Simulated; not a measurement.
# Ir6Ta2N6Li2, a composed functional: a self-consistent calculation at fixed positions

Program: an electronic-structure code (development build), plane waves with its own PAW datasets. The cell is a stack of two films. It was generated, and needn't be a real material.

## Input

Lengths are in Å, energies in eV and positions fractional. Keys for the starting density, mixing and convergence are left out.

```yaml
crystal:
  lattice:
    - [4.001863, -0.010805, 0.024179]
    - [0.010805, -4.017404, 0.018433]
    - [0.072833, -0.055527, 12.176118]
  atoms:
    - { symbol: Ir, position: [0.508736, 0.706863, 0.2295] }
    - { symbol: Ir, position: [0.492659, 0.697016, 0.530811] }
    - { symbol: Ir, position: [0.990706, 0.204633, 0.225041] }
    - { symbol: Ir, position: [0.003994, 0.197355, 0.535566] }
    - { symbol: Ir, position: [0.511644, 0.183304, 0.076727] }
    - { symbol: Ir, position: [0.482221, 0.216142, 0.381653] }
    - { symbol: Ta, position: [0.990606, 0.702211, 0.078684] }
    - { symbol: Ta, position: [0.006938, 0.697552, 0.381552] }
    - { symbol: "N", position: [0.923971, 0.404578, 0.950314] }
    - { symbol: "N", position: [0.433559, 0.157363, 0.683022] }
    - { symbol: "N", position: [0.927832, 0.394148, 0.769023] }
    - { symbol: "N", position: [0.432595, 0.64697, 0.679295] }
    - { symbol: "N", position: [0.181416, 0.913977, 0.853227] }
    - { symbol: "N", position: [0.667303, 0.912986, 0.856534] }
    - { symbol: Li, position: [0.437062, 0.393604, 0.857577] }
    - { symbol: Li, position: [0.925811, 0.88884, 0.675903] }
kpoints:
  mp_grid: { grid: [5, 5, 2], shift: [0.5, 0.5, 0.5] }
magnetization:
  spin_polarized: false
scf:
  occupations: { method: fermi_dirac }
  lower_state_search: "off"
hamiltonian:
  pseudopotentials: { kind: paw }
  xc: { exchange: { b88: 0.71, slater: 0.29 }, correlation: lyp }
basis:
  ecutwfc: 420
```

## Result

- Free energy: -93437.1573 eV per cell, -5839.8223 eV per atom (its zero depends on the PAW datasets)
- Energy extrapolated to zero smearing: -93436.9929 eV per cell
- Valence electrons: 164
- k-points at the start of the run: 25
- Spin: not polarised

Electrons near each atom are the smooth valence density's integral over a sphere (radii in Å: Ir 1.40, Ta 1.40, N 1.02, Li 1.40). The spheres may overlap, only waves up to 11 Å⁻¹ are summed, and the values aren't ionic charges.

| Atom | Electrons |
|---|---|
| Ir 1 | 16.27 |
| Ir 2 | 16.43 |
| Ir 3 | 16.26 |
| Ir 4 | 16.02 |
| Ir 5 | 16.02 |
| Ir 6 | 16.24 |
| Ta 7 | 11.43 |
| Ta 8 | 11.43 |
| N 9 | 4.60 |
| N 10 | 4.36 |
| N 11 | 4.23 |
| N 12 | 4.72 |
| N 13 | 4.29 |
| N 14 | 4.28 |
| Li 15 | 3.28 |
| Li 16 | 3.76 |

Long-wave Fourier components of the smooth valence density, as its integral over the cell times exp(-iG·r), in electrons:

| h k l | d, Å | Re | Im |
|---|---|---|---|
| 0 0 1 | 12.175 | -15.5 | -30.9 |
| 0 0 2 | 6.088 | 4.11 | -9.80 |
| 0 0 3 | 4.058 | -14.0 | 0.57 |
| 0 1 0 | 4.017 | 2.58 | -7.88 |
| 1 0 0 | 4.002 | -7.95 | 0.54 |
| 0 1 1 | 3.825 | -2.40 | -1.52 |
| 1 0 1 | 3.815 | 5.53 | 8.41 |
| 0 1 -1 | 3.805 | 5.08 | -1.78 |
| 1 0 -1 | 3.788 | 2.37 | 3.04 |
| 0 1 2 | 3.367 | 0.10 | -4.45 |
| 1 0 2 | 3.362 | 1.27 | 2.33 |
| 0 1 -2 | 3.339 | -1.23 | -1.44 |
| 1 0 -2 | 3.326 | -0.16 | -1.92 |
| 0 0 4 | 3.044 | 2.73 | -10.6 |

This state isn't known to be the ground state.
